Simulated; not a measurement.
# H5La2O6, PBEsol: a self-consistent calculation at fixed positions

Program: an electronic-structure code (development build), plane waves with its own PAW datasets. The cell is a crystal's, with a point defect. It was generated, and needn't be a real material.

## Input

Lengths are in Å, energies in eV and positions fractional. Keys for the starting density, mixing and convergence are left out.

```yaml
crystal:
  lattice:
    - [6.400862, -0.009226, -0.008254]
    - [-3.208422, 5.519497, 0.038]
    - [-0.004663, 0.022097, 3.535557]
  atoms:
    - { symbol: H, position: [0.230125, 0.161205, 0.240898] }
    - { symbol: H, position: [0.099951, 0.229073, 0.751406] }
    - { symbol: H, position: [0.780217, 0.874435, 0.755594] }
    - { symbol: H, position: [0.911125, 0.758008, 0.257299] }
    - { symbol: H, position: [0.136447, 0.895057, 0.756445] }
    - { symbol: La, position: [0.357032, 0.68086, 0.231232] }
    - { symbol: La, position: [0.661144, 0.322855, 0.760462] }
    - { symbol: O, position: [0.410548, 0.322382, 0.251004] }
    - { symbol: O, position: [0.086415, 0.406338, 0.720527] }
    - { symbol: O, position: [0.679147, 0.087947, 0.242193] }
    - { symbol: O, position: [0.609107, 0.672771, 0.756706] }
    - { symbol: O, position: [0.909007, 0.596706, 0.283811] }
    - { symbol: O, position: [0.312419, 0.91576, 0.755815] }
kpoints:
  mp_grid: { grid: [3, 3, 5], shift: [0.0, 0.5, 0.5] }
magnetization:
  spin_polarized: false
scf:
  occupations: { method: fermi_dirac }
  lower_state_search: "off"
hamiltonian:
  pseudopotentials: { kind: paw }
  xc: pbesol
basis:
  ecutwfc: 420
```

## Result

- Free energy: -15772.1989 eV per cell, -1213.2461 eV per atom (its zero depends on the PAW datasets)
- Energy extrapolated to zero smearing: -15772.1024 eV per cell
- Valence electrons: 63
- k-points at the start of the run: 23
- Spin: not polarised

Electrons near each atom are the smooth valence density's integral over a sphere (radii in Å: H 0.66, La 1.40, O 0.95). The spheres may overlap, only waves up to 11 Å⁻¹ are summed, and the values aren't ionic charges.

| Atom | Electrons |
|---|---|
| H 1 | 0.79 |
| H 2 | 0.67 |
| H 3 | 0.64 |
| H 4 | 0.92 |
| H 5 | 0.83 |
| La 6 | 8.38 |
| La 7 | 8.45 |
| O 8 | 5.75 |
| O 9 | 5.63 |
| O 10 | 5.56 |
| O 11 | 5.68 |
| O 12 | 5.77 |
| O 13 | 5.77 |

Long-wave Fourier components of the smooth valence density, as its integral over the cell times exp(-iG·r), in electrons:

| h k l | d, Å | Re | Im |
|---|---|---|---|
| 1 -1 0 | 5.543 | -9.20 | -1.61 |
| 1 0 0 | 5.529 | -11.2 | 0.52 |
| 0 1 0 | 5.514 | -9.86 | 0.30 |
| 0 0 1 | 3.535 | -0.34 | 0.54 |
| 2 -1 0 | 3.200 | -0.50 | -0.13 |
| 1 -2 0 | 3.192 | -2.18 | -0.96 |
| 1 1 0 | 3.184 | -1.59 | -0.55 |
| 0 1 1 | 2.993 | 1.00 | 0.53 |
| 1 -1 -1 | 2.992 | 0.87 | 0.44 |
| 1 0 1 | 2.984 | -1.25 | 1.21 |
| 1 0 -1 | 2.973 | -3.20 | -1.37 |
| 1 -1 1 | 2.969 | -0.52 | 0.45 |
| 0 1 -1 | 2.960 | 1.94 | -0.05 |
| 2 -2 0 | 2.772 | -2.10 | -0.28 |

This state isn't known to be the ground state.
